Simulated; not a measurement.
# Sr2MoMgCl6, r2SCAN0: a self-consistent calculation at fixed positions

Program: an electronic-structure code (development build), plane waves with its own PAW datasets. The cell is a known structure type with other elements put in, then strained and with its atoms displaced. It was generated, and needn't be a real material.

## Input

Lengths are in Å, energies in eV and positions fractional. Keys for the starting density, mixing and convergence are left out.

```yaml
crystal:
  lattice:
    - [-0.00888, 6.616526, -0.005147]
    - [6.627892, -0.00714, 0.002689]
    - [3.308416, 3.306541, -4.683773]
  atoms:
    - { symbol: Sr, position: [0.25373, 0.747395, 0.479551] }
    - { symbol: Sr, position: [0.760897, 0.256893, 0.502303] }
    - { symbol: Mo, position: [0.996571, 0.011555, 0.983611] }
    - { symbol: Mg, position: [0.506037, 0.501369, 0.975409] }
    - { symbol: Cl, position: [0.202707, 0.231935, 0.541555] }
    - { symbol: Cl, position: [0.786185, 0.787161, 0.452851] }
    - { symbol: Cl, position: [0.223078, 0.265612, 0.999116] }
    - { symbol: Cl, position: [0.767739, 0.713385, 0.994941] }
    - { symbol: Cl, position: [0.296086, 0.793186, 0.986035] }
    - { symbol: Cl, position: [0.768029, 0.255458, 0.951283] }
kpoints:
  mp_grid: { grid: [2, 2, 2], shift: [0, 0, 0] }
magnetization:
  spin_polarized: false
scf:
  occupations: { method: gaussian, width: 0.0605 }
hamiltonian:
  pseudopotentials: { kind: paw }
  xc: r2scan0
basis:
  ecutwfc: 500
```

## Result

The hybrid ran on the mesh above. Its free energy and density were then corrected to a 4×4×4 mesh, by adding the change that an r2SCAN run showed between the two meshes.

- Free energy: -20515.4575 eV per cell, -2051.5458 eV per atom (its zero depends on the PAW datasets)
- Valence electrons: 86
- k-points at the start of the run: 8
- Spin: not polarised

Electrons near each atom are the smooth valence density's integral over a sphere (radii in Å: Sr 1.40, Mo 1.40, Mg 1.40, Cl 1.28). The spheres may overlap, only waves up to 11 Å⁻¹ are summed, and the values aren't ionic charges.

| Atom | Electrons |
|---|---|
| Sr 1 | 7.90 |
| Sr 2 | 7.92 |
| Mo 3 | 13.80 |
| Mg 4 | 9.29 |
| Cl 5 | 6.66 |
| Cl 6 | 6.53 |
| Cl 7 | 6.45 |
| Cl 8 | 6.41 |
| Cl 9 | 6.40 |
| Cl 10 | 6.53 |

Long-wave Fourier components of the smooth valence density, as its integral over the cell times exp(-iG·r), in electrons:

| h k l | d, Å | Re | Im |
|---|---|---|---|
| 0 1 0 | 5.412 | 3.94 | -1.22 |
| 0 1 1 | 5.408 | 6.36 | -0.90 |
| 1 0 1 | 5.407 | 0.87 | 0.56 |
| 1 0 0 | 5.401 | 6.96 | 0.97 |
| 1 -1 0 | 4.688 | 15.9 | 2.40 |
| 0 0 1 | 4.683 | 16.5 | 3.74 |
| 1 1 1 | 4.677 | 15.9 | -1.38 |
| 1 -1 1 | 3.315 | 17.9 | 0.61 |
| 0 2 1 | 3.314 | 19.1 | -0.19 |
| 1 -1 -1 | 3.311 | 18.3 | -1.40 |
| 1 1 2 | 3.310 | 17.0 | 2.99 |
| 1 1 0 | 3.308 | 18.1 | -4.70 |
| 2 0 1 | 3.308 | 18.6 | 3.19 |
| 1 -2 0 | 2.828 | -2.46 | 1.70 |

This state isn't known to be the ground state.
